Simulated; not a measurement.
# Na2Mn2Br6, r2SCAN: a self-consistent calculation at fixed positions

Program: an electronic-structure code (development build), plane waves with its own PAW datasets. The cell is a known structure type with other elements put in, then strained and with its atoms displaced. It was generated, and needn't be a real material.

## Input

Lengths are in Å, energies in eV and positions fractional. Keys for the starting density, mixing and convergence are left out.

```yaml
crystal:
  lattice:
    - [7.055503, -0.046278, 0.157131]
    - [-3.56783, 5.924601, 0.002495]
    - [-3.393087, 2.078469, 6.392194]
  atoms:
    - { symbol: Na, position: [0.117478, 0.846457, 0.450478] }
    - { symbol: Na, position: [0.837038, 0.089858, 0.572928] }
    - { symbol: Mn, position: [0.334809, 0.633572, 0.051363] }
    - { symbol: Mn, position: [0.631218, 0.301074, 0.997265] }
    - { symbol: Br, position: [0.491192, 0.897944, 0.276905] }
    - { symbol: Br, position: [0.03984, 0.287909, 0.201797] }
    - { symbol: Br, position: [0.719324, 0.550894, 0.233594] }
    - { symbol: Br, position: [0.547971, 0.070721, 0.807326] }
    - { symbol: Br, position: [0.939425, 0.693499, 0.774998] }
    - { symbol: Br, position: [0.307273, 0.472545, 0.791071] }
kpoints:
  mp_grid: { grid: [3, 3, 3], shift: [0.0, 0.0, 0.0] }
magnetization:
  spin_polarized: false
scf:
  occupations: { method: fermi_dirac }
  lower_state_search: "off"
hamiltonian:
  pseudopotentials: { kind: paw }
  xc: r2scan
basis:
  ecutwfc: 500
```

## Result

- Free energy: -27548.8824 eV per cell, -2754.8882 eV per atom (its zero depends on the PAW datasets)
- Energy extrapolated to zero smearing: -27548.6724 eV per cell
- Valence electrons: 90
- k-points at the start of the run: 14
- Spin: not polarised

Electrons near each atom are the smooth valence density's integral over a sphere (radii in Å: Na 1.40, Mn 1.40, Br 1.40). The spheres may overlap, only waves up to 11 Å⁻¹ are summed, and the values aren't ionic charges.

| Atom | Electrons |
|---|---|
| Na 1 | 8.23 |
| Na 2 | 8.23 |
| Mn 3 | 14.18 |
| Mn 4 | 14.21 |
| Br 5 | 6.15 |
| Br 6 | 6.19 |
| Br 7 | 6.11 |
| Br 8 | 6.20 |
| Br 9 | 6.14 |
| Br 10 | 6.12 |

Long-wave Fourier components of the smooth valence density, as its integral over the cell times exp(-iG·r), in electrons:

| h k l | d, Å | Re | Im |
|---|---|---|---|
| 0 0 1 | 6.437 | 17.2 | -3.21 |
| 1 0 0 | 5.830 | -9.06 | 2.08 |
| 1 -1 -1 | 5.767 | -12.6 | 0.55 |
| 0 1 0 | 5.598 | -6.27 | 1.13 |
| 1 -1 0 | 5.210 | -15.4 | 3.10 |
| 0 1 1 | 5.098 | -18.7 | -3.76 |
| 1 0 -1 | 4.987 | -19.8 | -3.90 |
| 1 0 1 | 3.866 | -25.1 | -0.54 |
| 1 -1 -2 | 3.738 | -24.3 | -1.75 |
| 0 1 -1 | 3.686 | -26.1 | -10.1 |
| 2 -1 -1 | 3.525 | 27.2 | 5.71 |
| 1 -2 -1 | 3.456 | 23.2 | -6.41 |
| 1 1 0 | 3.414 | 24.8 | 11.1 |
| 1 -1 1 | 3.299 | -6.03 | 1.99 |

This state isn't known to be the ground state.
